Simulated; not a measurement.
# Sn2Rb4Au7, a composed functional: a self-consistent calculation at fixed positions

Program: an electronic-structure code (development build), plane waves with its own PAW datasets. The cell is a slab in vacuum. It was generated, and needn't be a real material.

## Input

Lengths are in Å, energies in eV and positions fractional. Keys for the starting density, mixing and convergence are left out.

```yaml
crystal:
  lattice:
    - [11.86254, 0.0, 0.0]
    - [0.038634, -6.811473, 0.0]
    - [0.0, 0.0, 21.18395193]
  atoms:
    - { symbol: Sn, position: [0.264953, 0.746963, 0.45307032] }
    - { symbol: Sn, position: [0.455575, 0.718865, 0.53796208] }
    - { symbol: Rb, position: [0.230422, 0.21858, 0.54066099] }
    - { symbol: Rb, position: [0.485265, 0.256482, 0.45406311] }
    - { symbol: Au, position: [0.851509, 0.729125, 0.49240679] }
    - { symbol: Au, position: [0.758052, 0.949464, 0.40124713] }
    - { symbol: Au, position: [0.764249, 0.540644, 0.40616677] }
    - { symbol: Au, position: [0.628377, 0.713729, 0.49114878] }
    - { symbol: Au, position: [0.967029, 0.527929, 0.59374377] }
    - { symbol: Au, position: [0.073051, 0.724321, 0.4865007] }
    - { symbol: Au, position: [0.973176, 0.93367, 0.59875287] }
    - { symbol: Rb, position: [0.98774, 0.261467, 0.44267053] }
    - { symbol: Rb, position: [0.721661, 0.20933, 0.54103309] }
kpoints:
  mp_grid: { grid: [2, 3, 1], shift: [0.0, 0.5, 0.0] }
magnetization:
  spin_polarized: false
scf:
  occupations: { method: fermi_dirac, width: 0.0178 }
  lower_state_search: "off"
hamiltonian:
  pseudopotentials: { kind: paw }
  xc: { exchange: r2scan, correlation: pbe }
efield:
  axis: 3
  dipole_correction: true
basis:
  ecutwfc: 500
```

## Result

- Free energy: -117312.8796 eV per cell, -9024.0677 eV per atom (its zero depends on the PAW datasets)
- Energy extrapolated to zero smearing: -117312.8737 eV per cell
- Valence electrons: 197
- k-points at the start of the run: 4
- Spin: not polarised

Electrons near each atom are the smooth valence density's integral over a sphere (radii in Å: Sn 1.40, Rb 1.40, Au 1.40). The spheres may overlap, only waves up to 11 Å⁻¹ are summed, and the values aren't ionic charges.

| Atom | Electrons |
|---|---|
| Sn 1 | 12.29 |
| Sn 2 | 12.42 |
| Rb 3 | 7.46 |
| Rb 4 | 7.47 |
| Au 5 | 18.00 |
| Au 6 | 17.79 |
| Au 7 | 17.91 |
| Au 8 | 18.10 |
| Au 9 | 17.72 |
| Au 10 | 17.96 |
| Au 11 | 17.71 |
| Rb 12 | 7.47 |
| Rb 13 | 7.47 |

Long-wave Fourier components of the smooth valence density, as its integral over the cell times exp(-iG·r), in electrons:

| h k l | d, Å | Re | Im |
|---|---|---|---|
| 0 0 1 | 21.184 | -179 | -5.42 |
| 1 0 0 | 11.862 | 39.0 | 46.3 |
| 0 0 2 | 10.592 | 130 | 9.98 |
| 1 0 1 | 10.350 | -17.3 | -24.3 |
| 1 0 -1 | 10.350 | -46.6 | -53.4 |
| 1 0 2 | 7.901 | -8.72 | -2.01 |
| 1 0 -2 | 7.901 | 37.0 | 41.9 |
| 0 0 3 | 7.061 | -70.9 | -13.1 |
| 0 1 0 | 6.811 | -10.6 | 66.3 |
| 0 1 1 | 6.484 | 13.5 | -61.8 |
| 0 1 -1 | 6.484 | 8.07 | -63.0 |
| 1 0 3 | 6.068 | 27.9 | 20.6 |
| 1 0 -3 | 6.068 | -15.0 | -16.8 |
| 2 0 0 | 5.931 | 1.45 | 9.81 |

This state isn't known to be the ground state.
